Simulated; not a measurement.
# S4Li2Gd2, PBE +U: a self-consistent calculation at fixed positions

Program: an electronic-structure code (development build), plane waves with its own PAW datasets. The cell is a known structure type with other elements put in, at an estimated volume. It was generated, and needn't be a real material.

## Input

Lengths are in Å, energies in eV and positions fractional. Keys for the starting density, mixing and convergence are left out.

```yaml
crystal:
  lattice:
    - [1.78888133, 3.09843225, 0.0]
    - [-1.78888133, 3.09843225, 0.0]
    - [0.0, 0.0, 13.8556397]
  atoms:
    - { symbol: S, position: [0.3333, 0.3334, 0.128] }
    - { symbol: S, position: [0.6666, 0.6667, 0.628] }
    - { symbol: S, position: [0.3333, 0.3334, 0.372] }
    - { symbol: S, position: [0.6667, 0.6667, 0.872] }
    - { symbol: Li, position: [0.0, 0.0, 0.0] }
    - { symbol: Li, position: [0.0, 0.0, 0.5] }
    - { symbol: Gd, position: [0.0, 0.0, 0.25], spin: 7.0 }
    - { symbol: Gd, position: [0.0, 0.0, 0.75], spin: -7.0 }
kpoints:
  mp_grid: { grid: [6, 6, 2], shift: [0.0, 0.0, 0.0] }
magnetization:
  spin_polarized: true
scf:
  occupations: { method: fermi_dirac }
hamiltonian:
  pseudopotentials: { kind: paw }
  xc: pbe
  hubbard:
    projectors: all-electron-ortho-atomic
    sites: [{ species: Gd, l: f, u_eff: 6.71 }]
basis:
  ecutwfc: 420
```

## Result

- Free energy: -22694.2766 eV per cell, -2836.7846 eV per atom (its zero depends on the PAW datasets)
- Energy extrapolated to zero smearing: -22694.2765 eV per cell
- Valence electrons: 66
- k-points at the start of the run: 26
- Spin: collinear
- Total spin moment of the cell: about 0.0 μB

Electrons near each atom are the smooth valence density's integral over a sphere (radii in Å: S 1.32, Li 1.40, Gd 1.40). The spheres may overlap, only waves up to 11 Å⁻¹ are summed, and the values aren't ionic charges. The spin moments are the program's own, from other spheres that don't overlap.

| Atom | Electrons | Spin moment, μB |
|---|---|---|
| S 1 | 5.47 | -0.05 |
| S 2 | 5.47 | 0.05 |
| S 3 | 5.47 | -0.05 |
| S 4 | 5.47 | 0.05 |
| Li 5 | 2.54 | 0.00 |
| Li 6 | 2.54 | 0.00 |
| Gd 7 | 15.90 | 6.97 |
| Gd 8 | 15.90 | -6.97 |

Long-wave Fourier components of the smooth valence density, as the integral over the cell of the density times exp(-iG·r), in electrons:

| h k l | d, Å | Re | Im |
|---|---|---|---|
| 0 0 2 | 6.928 | -27.2 | 0.00 |
| 0 0 4 | 3.464 | 13.6 | 0.00 |
| 0 1 0 | 3.098 | 19.5 | 0.00 |
| 1 1 0 | 3.098 | 19.5 | 0.00 |
| 1 0 0 | 3.098 | 19.5 | 0.00 |
| 0 1 1 | 3.024 | -6.97 | 0.00 |
| 0 1 -1 | 3.024 | 6.97 | 0.00 |
| 1 1 1 | 3.024 | 6.96 | 0.00 |
| 1 1 -1 | 3.024 | -6.97 | 0.00 |
| 1 0 1 | 3.024 | -6.96 | 0.00 |
| 1 0 -1 | 3.024 | 6.97 | 0.00 |
| 0 1 2 | 2.828 | -16.1 | 0.00 |
| 0 1 -2 | 2.828 | -16.1 | 0.00 |
| 1 0 2 | 2.828 | -16.1 | 0.00 |

This state isn't known to be the ground state.
